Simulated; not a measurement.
# Sb2O8Li6, a composed functional: a self-consistent calculation at fixed positions

Program: an electronic-structure code (development build), plane waves with its own PAW datasets. The cell is disordered. It was generated, and needn't be a real material.

## Input

Lengths are in Å, energies in eV and positions fractional. Keys for the starting density, mixing and convergence are left out.

```yaml
crystal:
  lattice:
    - [5.562233, -0.638396, -0.577961]
    - [-1.045836, 5.134205, 1.197242]
    - [-0.890134, 0.844323, 6.070893]
  atoms:
    - { symbol: Sb, position: [0.640383, 0.556829, 0.69289] }
    - { symbol: Sb, position: [0.711936, 0.057816, 0.933681] }
    - { symbol: O, position: [0.468473, 0.343534, 0.244264] }
    - { symbol: O, position: [0.54749, 0.645612, 0.291063] }
    - { symbol: O, position: [0.0748, 0.981647, 0.360452] }
    - { symbol: O, position: [0.544839, 0.902015, 0.375861] }
    - { symbol: O, position: [0.112472, 0.308819, 0.174006] }
    - { symbol: O, position: [0.607434, 0.603799, 0.016037] }
    - { symbol: O, position: [0.701078, 0.206886, 0.204455] }
    - { symbol: O, position: [0.20116, 0.731288, 0.350686] }
    - { symbol: Li, position: [0.101735, 0.439342, 0.817716] }
    - { symbol: Li, position: [0.323245, 0.066703, 0.06209] }
    - { symbol: Li, position: [0.368629, 0.887988, 0.633104] }
    - { symbol: Li, position: [0.999961, 0.92501, 0.763501] }
    - { symbol: Li, position: [0.840503, 0.448711, 0.424006] }
    - { symbol: Li, position: [0.244178, 0.328101, 0.501963] }
kpoints:
  mp_grid: { grid: [4, 4, 3], shift: [0.0, 0.0, 0.0] }
magnetization:
  spin_polarized: false
scf:
  occupations: { method: tetrahedron }
  lower_state_search: "off"
hamiltonian:
  pseudopotentials: { kind: paw }
  xc: { exchange: slater, correlation: pbe }
basis:
  ecutwfc: 420
```

## Result

- Free energy: -18108.0709 eV per cell, -1131.7544 eV per atom (its zero depends on the PAW datasets)
- Valence electrons: 96
- k-points at the start of the run: 26
- Spin: not polarised

Electrons near each atom are the smooth valence density's integral over a sphere (radii in Å: Sb 1.40, O 0.95, Li 1.40). The spheres may overlap, only waves up to 11 Å⁻¹ are summed, and the values aren't ionic charges.

| Atom | Electrons |
|---|---|
| Sb 1 | 13.45 |
| Sb 2 | 13.34 |
| O 3 | 5.48 |
| O 4 | 5.55 |
| O 5 | 5.39 |
| O 6 | 5.52 |
| O 7 | 5.41 |
| O 8 | 5.53 |
| O 9 | 5.50 |
| O 10 | 5.43 |
| Li 11 | 3.12 |
| Li 12 | 3.44 |
| Li 13 | 3.40 |
| Li 14 | 3.03 |
| Li 15 | 3.29 |
| Li 16 | 3.48 |

Long-wave Fourier components of the smooth valence density, as the integral over the cell of the density times exp(-iG·r), in electrons:

| h k l | d, Å | Re | Im |
|---|---|---|---|
| 0 0 1 | 5.668 | 1.92 | -12.5 |
| 1 0 0 | 5.261 | -18.4 | 14.9 |
| 0 1 0 | 4.817 | -1.55 | -0.21 |
| 0 1 1 | 4.439 | 0.38 | -15.6 |
| 1 -1 -1 | 4.208 | -5.13 | 5.05 |
| 1 0 -1 | 4.195 | 10.3 | 10.5 |
| 1 -1 0 | 4.108 | 7.40 | 5.68 |
| 1 0 1 | 3.588 | -12.9 | 12.7 |
| 0 1 -1 | 3.199 | 10.5 | -6.94 |
| 1 1 0 | 3.175 | 8.26 | -7.55 |
| 1 -1 -2 | 2.937 | 0.87 | 15.8 |
| 1 1 1 | 2.920 | 0.54 | 6.58 |
| 0 1 2 | 2.879 | 2.91 | 13.8 |
| 1 -1 1 | 2.836 | 0.49 | 11.5 |

This state isn't known to be the ground state.
